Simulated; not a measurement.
# Pd3LuB, PBE: a self-consistent calculation at fixed positions

Program: an electronic-structure code (development build), plane waves with its own PAW datasets. The cell is strained, with displaced atoms. It was generated, and needn't be a real material.

## Input

Lengths are in Å, energies in eV and positions fractional. Keys for the starting density, mixing and convergence are left out.

```yaml
crystal:
  lattice:
    - [4.039183, -0.043185, 0.113915]
    - [-0.043185, 4.001604, -0.02471]
    - [0.113915, -0.02471, 4.183358]
  atoms:
    - { symbol: Pd, position: [0.992639, 0.476346, 0.524123] }
    - { symbol: Pd, position: [0.491574, 0.005145, 0.485862] }
    - { symbol: Pd, position: [0.517087, 0.506444, 0.981785] }
    - { symbol: Lu, position: [0.030848, 0.009657, 0.010324] }
    - { symbol: B, position: [0.498187, 0.470362, 0.494938] }
kpoints:
  mp_grid: { grid: [5, 5, 4], shift: [0.5, 0.5, 0.0] }
magnetization:
  spin_polarized: false
scf:
  occupations: { method: methfessel_paxton, width: 0.0524 }
  lower_state_search: "off"
hamiltonian:
  pseudopotentials: { kind: paw }
  xc: pbe
basis:
  ecutwfc: 420
```

## Result

- Free energy: -35808.5774 eV per cell, -7161.7155 eV per atom (its zero depends on the PAW datasets)
- Energy extrapolated to zero smearing: -35808.5772 eV per cell
- Valence electrons: 82
- k-points at the start of the run: 51
- Spin: not polarised

Electrons near each atom are the smooth valence density's integral over a sphere (radii in Å: Pd 1.40, Lu 1.40, B 1.15). The spheres may overlap, only waves up to 11 Å⁻¹ are summed, and the values aren't ionic charges.

| Atom | Electrons |
|---|---|
| Pd 1 | 17.84 |
| Pd 2 | 17.90 |
| Pd 3 | 17.76 |
| Lu 4 | 23.05 |
| B 5 | 3.75 |

Long-wave Fourier components of the smooth valence density, as its integral over the cell times exp(-iG·r), in electrons:

| h k l | d, Å | Re | Im |
|---|---|---|---|
| 0 0 1 | 4.178 | 3.97 | 1.15 |
| 1 0 0 | 4.034 | 3.61 | -2.44 |
| 0 1 0 | 4.001 | 4.05 | -3.54 |
| 1 0 1 | 2.986 | 6.23 | -1.53 |
| 0 1 -1 | 2.906 | 6.47 | 6.80 |
| 0 1 1 | 2.874 | 6.63 | -3.30 |
| 1 -1 0 | 2.871 | 6.67 | -3.03 |
| 1 0 -1 | 2.825 | 7.04 | -2.30 |
| 1 1 0 | 2.811 | 6.22 | -7.90 |
| 1 -1 1 | 2.420 | 41.6 | -3.03 |
| 1 1 1 | 2.366 | 40.6 | -3.69 |
| 1 -1 -1 | 2.316 | 40.3 | -2.00 |
| 1 1 -1 | 2.300 | 39.1 | -2.75 |
| 0 0 2 | 2.089 | 36.4 | -0.82 |

This state isn't known to be the ground state.
